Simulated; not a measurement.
# Yb4Os8, PBE: a self-consistent calculation at fixed positions

Program: an electronic-structure code (development build), plane waves with its own PAW datasets. The cell is a known structure type with other elements put in, at an estimated volume. It was generated, and needn't be a real material.

## Input

Lengths are in Å, energies in eV and positions fractional. Keys for the starting density, mixing and convergence are left out.

```yaml
crystal:
  lattice:
    - [0.0, 3.68321647, 3.68321647]
    - [3.68321647, 0.0, 3.68321647]
    - [7.36643293, 7.36643293, 0.0]
  atoms:
    - { symbol: Yb, position: [0.0, 0.0, 0.0] }
    - { symbol: Yb, position: [0.0, 0.0, 0.5] }
    - { symbol: Yb, position: [0.25, 0.25, 0.125] }
    - { symbol: Yb, position: [0.25, 0.25, 0.625] }
    - { symbol: Os, position: [0.625, 0.625, 0.3125] }
    - { symbol: Os, position: [0.625, 0.625, 0.8125] }
    - { symbol: Os, position: [0.125, 0.625, 0.3125] }
    - { symbol: Os, position: [0.125, 0.625, 0.8125] }
    - { symbol: Os, position: [0.625, 0.625, 0.0625] }
    - { symbol: Os, position: [0.625, 0.625, 0.5625] }
    - { symbol: Os, position: [0.625, 0.125, 0.3125] }
    - { symbol: Os, position: [0.625, 0.125, 0.8125] }
kpoints:
  mp_grid: { grid: [4, 4, 2], shift: [0.0, 0.0, 0.5] }
magnetization:
  spin_polarized: true
scf:
  occupations: { method: gaussian, width: 0.0828 }
hamiltonian:
  pseudopotentials: { kind: paw }
  xc: pbe
basis:
  ecutwfc: 420
```

## Result

- Free energy: -146256.7567 eV per cell, -12188.0631 eV per atom (its zero depends on the PAW datasets)
- Energy extrapolated to zero smearing: -146256.7226 eV per cell
- Valence electrons: 224
- k-points at the start of the run: 16 (the crystal's symmetry wasn't imposed)
- Spin: collinear, with every site's spin moment under 0.01 μB

Electrons near each atom are the smooth valence density's integral over a sphere (radii in Å: Yb 1.40, Os 1.40). The spheres may overlap, only waves up to 11 Å⁻¹ are summed, and the values aren't ionic charges.

| Atom | Electrons |
|---|---|
| Yb 1 | 22.29 |
| Yb 2 | 22.29 |
| Yb 3 | 22.29 |
| Yb 4 | 22.29 |
| Os 5 | 15.18 |
| Os 6 | 15.18 |
| Os 7 | 15.18 |
| Os 8 | 15.18 |
| Os 9 | 15.18 |
| Os 10 | 15.18 |
| Os 11 | 15.18 |
| Os 12 | 15.18 |

Long-wave Fourier components of the smooth valence density, as the integral over the cell of the density times exp(-iG·r), in electrons:

| h k l | d, Å | Re | Im |
|---|---|---|---|
| 0 1 0 | 4.253 | 5.25 | -5.25 |
| 1 0 0 | 4.253 | 5.25 | -5.25 |
| 1 1 2 | 4.253 | 5.25 | 5.25 |
| 0 0 2 | 4.253 | 5.26 | -5.26 |
| 1 2 2 | 2.604 | 59.5 | 0.00 |
| 2 1 2 | 2.604 | 59.5 | 0.00 |
| 1 -1 0 | 2.604 | 59.5 | 0.00 |
| 0 1 -2 | 2.604 | 59.5 | 0.00 |
| 1 0 -2 | 2.604 | 59.5 | 0.00 |
| 1 1 4 | 2.604 | 59.5 | 0.00 |
| 2 2 2 | 2.221 | 43.5 | -43.5 |
| 1 2 0 | 2.221 | 43.5 | 43.5 |
| 2 1 0 | 2.221 | 43.5 | 43.5 |
| 0 2 2 | 2.221 | 43.5 | 43.5 |

This state isn't known to be the ground state.
